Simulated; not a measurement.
# Ru, PBE: a self-consistent calculation at fixed positions

Program: an electronic-structure code (development build), plane waves with its own PAW datasets. The system is an isolated atom, molecule or cluster in a periodic box.

## Input

Lengths are in Å, energies in eV and positions fractional. Keys for the starting density, mixing and convergence are left out.

```yaml
crystal:
  lattice:
    - [6.44587, 0.0, 0.0]
    - [0.0, 5.638847, 0.0]
    - [0.0, 0.0, 7.773339]
  atoms:
    - { symbol: Ru, position: [0.35889, 0.134468, 0.823775] }
kpoints:
  mp_grid: { grid: [1, 1, 1], shift: [0.0, 0.0, 0.0] }
magnetization:
  spin_polarized: false
scf:
  occupations: { method: fermi_dirac }
  lower_state_search: "off"
hamiltonian:
  pseudopotentials: { kind: paw }
  xc: pbe
basis:
  ecutwfc: 420
```

## Result

- Free energy: -5870.6832 eV per cell, -5870.6832 eV per atom (its zero depends on the PAW datasets)
- Energy extrapolated to zero smearing: -5870.3404 eV per cell
- Valence electrons: 16
- k-points at the start of the run: 1
- Spin: not polarised

Electrons near each atom are the smooth valence density's integral over a sphere (radii in Å: Ru 1.40). The spheres may overlap, only waves up to 11 Å⁻¹ are summed, and the values aren't ionic charges.

| Atom | Electrons |
|---|---|
| Ru 1 | 14.52 |

Long-wave Fourier components of the smooth valence density, as its integral over the cell times exp(-iG·r), in electrons:

| h k l | d, Å | Re | Im |
|---|---|---|---|
| 0 0 1 | 7.773 | 6.56 | 13.1 |
| 1 0 0 | 6.446 | -8.91 | -10.9 |
| 0 1 0 | 5.639 | 8.98 | -10.1 |
| 1 0 1 | 4.962 | 5.36 | -11.9 |
| 1 0 -1 | 4.962 | -12.7 | 2.86 |
| 0 1 1 | 4.564 | 12.1 | 3.26 |
| 0 1 -1 | 4.564 | -4.68 | -11.7 |
| 1 1 0 | 4.244 | -12.1 | -0.51 |
| 1 -1 0 | 4.244 | 1.94 | -12.0 |
| 0 0 2 | 3.887 | -7.05 | 9.39 |
| 1 1 1 | 3.725 | -4.64 | -10.3 |
| 1 1 -1 | 3.725 | -5.49 | 9.93 |
| 1 -1 1 | 3.725 | 10.8 | -3.38 |
| 1 -1 -1 | 3.725 | -9.20 | -6.63 |

This state isn't known to be the ground state.
